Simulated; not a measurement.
# Pt4Sr2Cd8, r2SCAN: a self-consistent calculation at fixed positions

Program: an electronic-structure code (development build), plane waves with its own PAW datasets. The cell is a known structure type with other elements put in, at an estimated volume. It was generated, and needn't be a real material.

## Input

Lengths are in Å, energies in eV and positions fractional. Keys for the starting density, mixing and convergence are left out.

```yaml
crystal:
  lattice:
    - [8.239358, 0.0, 0.0]
    - [0.0, 8.239358, 0.0]
    - [0.0, 0.0, 4.391752]
  atoms:
    - { symbol: Pt, position: [0.27762, 0.27762, 0.0] }
    - { symbol: Pt, position: [0.22238, 0.77762, 0.5] }
    - { symbol: Pt, position: [0.72238, 0.72238, 0.0] }
    - { symbol: Pt, position: [0.77762, 0.22238, 0.5] }
    - { symbol: Sr, position: [0.0, 0.0, 0.0] }
    - { symbol: Sr, position: [0.5, 0.5, 0.5] }
    - { symbol: Cd, position: [0.84349, 0.4097, 0.0] }
    - { symbol: Cd, position: [0.0903, 0.34349, 0.5] }
    - { symbol: Cd, position: [0.15651, 0.5903, 0.0] }
    - { symbol: Cd, position: [0.9097, 0.65651, 0.5] }
    - { symbol: Cd, position: [0.34349, 0.0903, 0.5] }
    - { symbol: Cd, position: [0.5903, 0.15651, 0.0] }
    - { symbol: Cd, position: [0.65651, 0.9097, 0.5] }
    - { symbol: Cd, position: [0.4097, 0.84349, 0.0] }
kpoints:
  mp_grid: { grid: [3, 3, 4], shift: [0.5, 0.5, 0.0] }
magnetization:
  spin_polarized: false
scf:
  occupations: { method: fermi_dirac, width: 0.0162 }
  lower_state_search: "off"
hamiltonian:
  pseudopotentials: { kind: paw }
  xc: r2scan
basis:
  ecutwfc: 500
```

## Result

- Free energy: -123410.1864 eV per cell, -8815.0133 eV per atom (its zero depends on the PAW datasets)
- Energy extrapolated to zero smearing: -123410.1794 eV per cell
- Valence electrons: 252
- k-points at the start of the run: 9
- Spin: not polarised

Electrons near each atom are the smooth valence density's integral over a sphere (radii in Å: Pt 1.40, Sr 1.40, Cd 1.40). The spheres may overlap, only waves up to 11 Å⁻¹ are summed, and the values aren't ionic charges.

| Atom | Electrons |
|---|---|
| Pt 1 | 17.07 |
| Pt 2 | 17.07 |
| Pt 3 | 17.07 |
| Pt 4 | 17.07 |
| Sr 5 | 8.00 |
| Sr 6 | 8.00 |
| Cd 7 | 18.88 |
| Cd 8 | 18.88 |
| Cd 9 | 18.88 |
| Cd 10 | 18.88 |
| Cd 11 | 18.88 |
| Cd 12 | 18.88 |
| Cd 13 | 18.88 |
| Cd 14 | 18.88 |

Long-wave Fourier components of the smooth valence density, as its integral over the cell times exp(-iG·r), in electrons:

| h k l | d, Å | Re | Im |
|---|---|---|---|
| 1 1 0 | 5.826 | -49.1 | 0.00 |
| 1 -1 0 | 5.826 | -49.1 | 0.00 |
| 0 2 0 | 4.120 | -37.0 | 0.00 |
| 2 0 0 | 4.120 | -37.0 | 0.00 |
| 0 1 1 | 3.876 | -15.2 | 0.00 |
| 0 1 -1 | 3.876 | -15.2 | 0.00 |
| 1 0 1 | 3.876 | -15.2 | 0.00 |
| 1 0 -1 | 3.876 | -15.2 | 0.00 |
| 1 2 0 | 3.685 | 1.62 | 0.00 |
| 1 -2 0 | 3.685 | -1.62 | 0.00 |
| 2 1 0 | 3.685 | 1.62 | 0.00 |
| 2 -1 0 | 3.685 | -1.62 | 0.00 |
| 1 1 1 | 3.507 | 4.68 | 0.00 |
| 1 1 -1 | 3.507 | 4.68 | 0.00 |

This state isn't known to be the ground state.
